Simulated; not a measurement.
# P2CoIrRe, r2SCAN: a self-consistent calculation at fixed positions

Program: an electronic-structure code (development build), plane waves with its own PAW datasets. The cell is a crystal's, with a point defect. It was generated, and needn't be a real material.

## Input

Lengths are in Å, energies in eV and positions fractional. Keys for the starting density, mixing and convergence are left out.

```yaml
crystal:
  lattice:
    - [-0.052558, 3.418841, 0.121967]
    - [3.704334, -0.052558, 0.014532]
    - [1.802739, 1.488848, -5.499111]
  atoms:
    - { symbol: P, position: [0.340075, 0.373107, 0.288303] }
    - { symbol: P, position: [0.662597, 0.620148, 0.706923] }
    - { symbol: Co, position: [0.751883, 0.259301, 0.503314] }
    - { symbol: Ir, position: [0.229527, 0.734512, 0.49379] }
    - { symbol: Re, position: [0.009663, 0.016305, 0.991314] }
kpoints:
  mp_grid: { grid: [5, 5, 3], shift: [0.5, 0.0, 0.5] }
magnetization:
  spin_polarized: false
scf:
  occupations: { method: fermi_dirac }
  lower_state_search: "off"
hamiltonian:
  pseudopotentials: { kind: paw }
  xc: r2scan
basis:
  ecutwfc: 500
```

## Result

- Free energy: -29474.5348 eV per cell, -5894.9070 eV per atom (its zero depends on the PAW datasets)
- Energy extrapolated to zero smearing: -29474.4602 eV per cell
- Valence electrons: 59
- k-points at the start of the run: 38
- Spin: not polarised

Electrons near each atom are the smooth valence density's integral over a sphere (radii in Å: P 1.39, Co 1.39, Ir 1.40, Re 1.40). The spheres may overlap, only waves up to 11 Å⁻¹ are summed, and the values aren't ionic charges.

| Atom | Electrons |
|---|---|
| P 1 | 5.95 |
| P 2 | 6.17 |
| Co 3 | 18.13 |
| Ir 4 | 17.28 |
| Re 5 | 13.16 |

Long-wave Fourier components of the smooth valence density, as its integral over the cell times exp(-iG·r), in electrons:

| h k l | d, Å | Re | Im |
|---|---|---|---|
| 0 0 1 | 5.557 | -19.3 | 0.41 |
| 0 1 0 | 3.523 | 4.14 | -3.31 |
| 0 1 1 | 3.503 | 9.81 | 1.74 |
| 1 0 0 | 3.328 | 8.33 | 1.94 |
| 1 0 1 | 3.198 | 3.75 | -2.72 |
| 0 0 2 | 2.778 | 26.4 | 0.96 |
| 0 1 -1 | 2.632 | 10.2 | 2.00 |
| 0 1 2 | 2.606 | 6.68 | -3.03 |
| 1 0 -1 | 2.603 | 8.54 | -4.03 |
| 1 -1 0 | 2.547 | -11.0 | -0.60 |
| 1 1 1 | 2.472 | -10.6 | -1.74 |
| 1 0 2 | 2.425 | 10.2 | 3.84 |
| 1 -1 -1 | 2.357 | 23.6 | 0.66 |
| 1 1 0 | 2.309 | 23.2 | -0.08 |

This state isn't known to be the ground state.
